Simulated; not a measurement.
# LaO6Ba2Ru, r2SCAN: a self-consistent calculation at fixed positions

Program: an electronic-structure code (development build), plane waves with its own PAW datasets. The cell is a slab in vacuum. It was generated, and needn't be a real material.

## Input

Lengths are in Å, energies in eV and positions fractional. Keys for the starting density, mixing and convergence are left out.

```yaml
crystal:
  lattice:
    - [5.957711, 0.0, 0.0]
    - [3.016682, -5.135225, 0.0]
    - [0.0, 0.0, 16.182663]
  atoms:
    - { symbol: La, position: [0.805494, 0.257274, 0.265972] }
    - { symbol: O, position: [0.250853, 0.334747, 0.041218] }
    - { symbol: O, position: [0.008678, 0.891164, 0.187888] }
    - { symbol: O, position: [0.009393, 0.423885, 0.189076] }
    - { symbol: O, position: [0.253186, 0.792437, 0.040713] }
    - { symbol: Ba, position: [0.788685, 0.29981, 0.039989] }
    - { symbol: Ba, position: [0.45862, 0.925568, 0.193881] }
    - { symbol: Ru, position: [0.123863, 0.615314, 0.123027] }
    - { symbol: O, position: [0.469976, 0.435159, 0.174662] }
    - { symbol: O, position: [0.805139, 0.780132, 0.055669] }
kpoints:
  mp_grid: { grid: [4, 4, 1], shift: [0.5, 0.5, 0.0] }
magnetization:
  spin_polarized: true
scf:
  occupations: { method: gaussian, width: 0.0603 }
hamiltonian:
  pseudopotentials: { kind: paw }
  xc: r2scan
basis:
  ecutwfc: 500
```

## Result

- Free energy: -27498.2660 eV per cell, -2749.8266 eV per atom (its zero depends on the PAW datasets)
- Energy extrapolated to zero smearing: -27498.2635 eV per cell
- Valence electrons: 83
- k-points at the start of the run: 8
- Spin: collinear
- Total spin moment of the cell: about 3.0 μB

Electrons near each atom are the smooth valence density's integral over a sphere (radii in Å: La 1.40, O 0.95, Ba 1.40, Ru 1.40). The spheres may overlap, only waves up to 11 Å⁻¹ are summed, and the values aren't ionic charges. The spin moments are the program's own, from other spheres that don't overlap.

| Atom | Electrons | Spin moment, μB |
|---|---|---|
| La 1 | 8.35 | 0.00 |
| O 2 | 5.53 | 0.50 |
| O 3 | 5.83 | 0.07 |
| O 4 | 5.72 | 0.04 |
| O 5 | 5.48 | 0.45 |
| Ba 6 | 7.30 | 0.01 |
| Ba 7 | 7.34 | -0.01 |
| Ru 8 | 16.11 | 1.23 |
| O 9 | 5.72 | 0.04 |
| O 10 | 5.56 | 0.27 |

Long-wave Fourier components of the smooth valence density, as the integral over the cell of the density times exp(-iG·r), in electrons:

| h k l | d, Å | Re | Im |
|---|---|---|---|
| 0 0 1 | 16.183 | 47.3 | -54.1 |
| 0 0 2 | 8.091 | -4.64 | -44.9 |
| 0 0 3 | 5.394 | -12.7 | -11.1 |
| 1 1 0 | 5.170 | 6.13 | 10.7 |
| 1 0 0 | 5.137 | 14.4 | -5.30 |
| 0 1 0 | 5.135 | -12.2 | 3.00 |
| 1 1 1 | 4.925 | 6.57 | 5.52 |
| 1 1 -1 | 4.925 | -6.18 | 15.2 |
| 1 0 1 | 4.896 | 6.78 | -17.7 |
| 1 0 -1 | 4.896 | 10.9 | 1.20 |
| 0 1 1 | 4.895 | -8.58 | 14.3 |
| 0 1 -1 | 4.895 | -10.4 | -0.36 |
| 1 1 2 | 4.356 | 10.3 | 5.38 |
| 1 1 -2 | 4.356 | -17.8 | 1.97 |

This state isn't known to be the ground state.
